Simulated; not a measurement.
# MgN2Be2, a composed functional: a self-consistent calculation at fixed positions

Program: an electronic-structure code (development build), plane waves with its own PAW datasets. The cell matches entry 1535035 of the Crystallography Open Database, at 1.007 times its volume per atom.

## Input

Lengths are in Å, energies in eV and positions fractional. Keys for the starting density, mixing and convergence are left out.

```yaml
crystal:
  lattice:
    - [1.481035, 2.565223, 0.0]
    - [-1.481035, 2.565223, 0.0]
    - [0.0, 0.0, 5.099655]
  atoms:
    - { symbol: Mg, position: [0.0, 0.0, 0.0] }
    - { symbol: "N", position: [0.33333, 0.33334, 0.2759] }
    - { symbol: "N", position: [0.66667, 0.66666, 0.7241] }
    - { symbol: Be, position: [0.33333, 0.33334, 0.622] }
    - { symbol: Be, position: [0.66667, 0.66666, 0.378] }
kpoints:
  mp_grid: { grid: [5, 5, 2], shift: [0, 0, 0] }
magnetization:
  spin_polarized: false
scf:
  occupations: { method: fermi_dirac }
hamiltonian:
  pseudopotentials: { kind: paw }
  xc:
    exchange: pbe
    correlation: pbe
    exx: [{ coeff: 0.203, omega: 0.453 }, { coeff: 0.134 }]
basis:
  ecutwfc: 420
```

## Result

The hybrid ran on the mesh above. Its free energy and density were then corrected to a 7×7×4 mesh, by adding the change that a PBE run showed between the two meshes.

- Free energy: -2883.0685 eV per cell, -576.6137 eV per atom (its zero depends on the PAW datasets)
- Valence electrons: 24
- k-points at the start of the run: 10
- Spin: not polarised

Electrons near each atom are the smooth valence density's integral over a sphere (radii in Å: Mg 1.40, N 1.02, Be 1.31). The spheres may overlap, only waves up to 11 Å⁻¹ are summed, and the values aren't ionic charges.

| Atom | Electrons |
|---|---|
| Mg 1 | 9.61 |
| N 2 | 5.14 |
| N 3 | 5.14 |
| Be 4 | 3.55 |
| Be 5 | 3.55 |

Long-wave Fourier components of the smooth valence density, as the integral over the cell of the density times exp(-iG·r), in electrons:

| h k l | d, Å | Re | Im |
|---|---|---|---|
| 0 0 1 | 5.100 | 5.27 | 0.00 |
| 0 1 0 | 2.565 | 3.18 | 0.00 |
| 1 0 0 | 2.565 | 3.18 | 0.00 |
| 1 1 0 | 2.565 | 3.18 | 0.00 |
| 0 0 2 | 2.550 | 0.82 | 0.00 |
| 0 1 1 | 2.292 | 2.60 | 0.00 |
| 0 1 -1 | 2.292 | 11.1 | 0.00 |
| 1 0 1 | 2.292 | 2.60 | 0.00 |
| 1 0 -1 | 2.292 | 11.1 | 0.00 |
| 1 1 1 | 2.292 | 11.1 | 0.00 |
| 1 1 -1 | 2.292 | 2.60 | 0.00 |
| 1 1 2 | 1.808 | 6.09 | 0.00 |
| 1 1 -2 | 1.808 | 7.86 | 0.00 |
| 0 1 2 | 1.808 | 7.86 | 0.00 |

This state isn't known to be the ground state.
